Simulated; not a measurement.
# RbScS2, r2SCAN: a self-consistent calculation at fixed positions

Program: an electronic-structure code (development build), plane waves with its own PAW datasets. The cell is strained, with displaced atoms. It was generated, and needn't be a real material.

## Input

Lengths are in Å, energies in eV and positions fractional. Keys for the starting density, mixing and convergence are left out.

```yaml
crystal:
  lattice:
    - [2.009929, 3.348742, 0.002579]
    - [-1.9242, 3.299246, -0.034505]
    - [0.044548, -2.252339, 7.685815]
  atoms:
    - { symbol: Rb, position: [0.03062, 0.988142, 0.004003] }
    - { symbol: Sc, position: [0.501692, 0.509968, 0.503534] }
    - { symbol: S, position: [0.225779, 0.258412, 0.677218] }
    - { symbol: S, position: [0.742612, 0.747746, 0.312888] }
kpoints:
  mp_grid: { grid: [5, 5, 3], shift: [0.0, 0.0, 0.0] }
magnetization:
  spin_polarized: false
scf:
  occupations: { method: fermi_dirac }
  lower_state_search: "off"
hamiltonian:
  pseudopotentials: { kind: paw }
  xc: r2scan
basis:
  ecutwfc: 500
```

## Result

- Free energy: -7238.0545 eV per cell, -1809.5136 eV per atom (its zero depends on the PAW datasets)
- Energy extrapolated to zero smearing: -7238.0545 eV per cell
- Valence electrons: 32
- k-points at the start of the run: 38
- Spin: not polarised

Electrons near each atom are the smooth valence density's integral over a sphere (radii in Å: Rb 1.40, Sc 1.40, S 1.32). The spheres may overlap, only waves up to 11 Å⁻¹ are summed, and the values aren't ionic charges.

| Atom | Electrons |
|---|---|
| Rb 1 | 7.49 |
| Sc 2 | 9.43 |
| S 3 | 5.42 |
| S 4 | 5.40 |

Long-wave Fourier components of the smooth valence density, as its integral over the cell times exp(-iG·r), in electrons:

| h k l | d, Å | Re | Im |
|---|---|---|---|
| 0 0 1 | 7.674 | -6.57 | -0.14 |
| 0 0 2 | 3.837 | 7.73 | -0.90 |
| 1 0 0 | 3.392 | -1.76 | -0.81 |
| 0 1 0 | 3.302 | -2.22 | 0.77 |
| 1 1 -1 | 3.294 | 0.51 | 0.04 |
| 1 0 -1 | 3.271 | 5.46 | -1.10 |
| 0 1 -1 | 3.232 | 5.70 | 0.46 |
| 1 1 0 | 3.184 | 5.04 | -1.50 |
| 1 0 1 | 2.957 | 14.8 | -0.47 |
| 1 1 -2 | 2.890 | 13.4 | -0.39 |
| 0 1 1 | 2.867 | 14.5 | -0.25 |
| 0 1 -2 | 2.735 | 1.33 | 0.28 |
| 1 0 -2 | 2.732 | 1.08 | -0.59 |
| 1 1 1 | 2.682 | -0.29 | 0.26 |

This state isn't known to be the ground state.
